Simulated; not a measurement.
# As2Ca2Be2, r2SCAN: a self-consistent calculation at fixed positions

Program: an electronic-structure code (development build), plane waves with its own PAW datasets. The cell is a known structure type with other elements put in, then strained and with its atoms displaced. It was generated, and needn't be a real material.

## Input

Lengths are in Å, energies in eV and positions fractional. Keys for the starting density, mixing and convergence are left out.

```yaml
crystal:
  lattice:
    - [4.22091, 0.00544, 0.002793]
    - [0.00544, 4.210993, -0.002125]
    - [0.004634, -0.003526, 7.007791]
  atoms:
    - { symbol: As, position: [0.007546, 0.55724, 0.772772] }
    - { symbol: As, position: [0.534432, 0.976819, 0.218803] }
    - { symbol: Ca, position: [0.979107, 0.460844, 0.31794] }
    - { symbol: Ca, position: [0.503887, 0.004234, 0.618106] }
    - { symbol: Be, position: [0.020072, 0.987683, 0.015077] }
    - { symbol: Be, position: [0.578764, 0.551211, 0.950304] }
kpoints:
  mp_grid: { grid: [4, 4, 3], shift: [0.5, 0.5, 0.5] }
magnetization:
  spin_polarized: false
scf:
  occupations: { method: fermi_dirac }
  lower_state_search: "off"
hamiltonian:
  pseudopotentials: { kind: paw }
  xc: r2scan
basis:
  ecutwfc: 500
```

## Result

- Free energy: -13561.0793 eV per cell, -2260.1799 eV per atom (its zero depends on the PAW datasets)
- Energy extrapolated to zero smearing: -13561.0271 eV per cell
- Valence electrons: 54
- k-points at the start of the run: 24
- Spin: not polarised

Electrons near each atom are the smooth valence density's integral over a sphere (radii in Å: As 1.40, Ca 1.40, Be 1.31). The spheres may overlap, only waves up to 11 Å⁻¹ are summed, and the values aren't ionic charges.

| Atom | Electrons |
|---|---|
| As 1 | 14.15 |
| As 2 | 14.14 |
| Ca 3 | 8.49 |
| Ca 4 | 8.48 |
| Be 5 | 1.51 |
| Be 6 | 1.61 |

Long-wave Fourier components of the smooth valence density, as its integral over the cell times exp(-iG·r), in electrons:

| h k l | d, Å | Re | Im |
|---|---|---|---|
| 0 0 1 | 7.008 | -2.34 | -1.62 |
| 1 0 0 | 4.221 | 0.33 | 3.53 |
| 0 1 0 | 4.211 | 0.91 | 4.54 |
| 1 0 1 | 3.618 | 5.15 | 11.8 |
| 1 0 -1 | 3.614 | -1.78 | -11.3 |
| 0 1 -1 | 3.611 | 2.29 | 13.5 |
| 0 1 1 | 3.608 | -5.20 | -9.77 |
| 0 0 2 | 3.504 | -23.2 | -2.31 |
| 1 1 0 | 2.985 | -29.2 | 2.51 |
| 1 -1 0 | 2.977 | -29.0 | 0.89 |
| 1 1 1 | 2.746 | -1.63 | 2.48 |
| 1 1 -1 | 2.746 | 8.12 | -0.64 |
| 1 -1 1 | 2.742 | 10.3 | 0.87 |
| 1 -1 -1 | 2.739 | -3.20 | -1.16 |

This state isn't known to be the ground state.
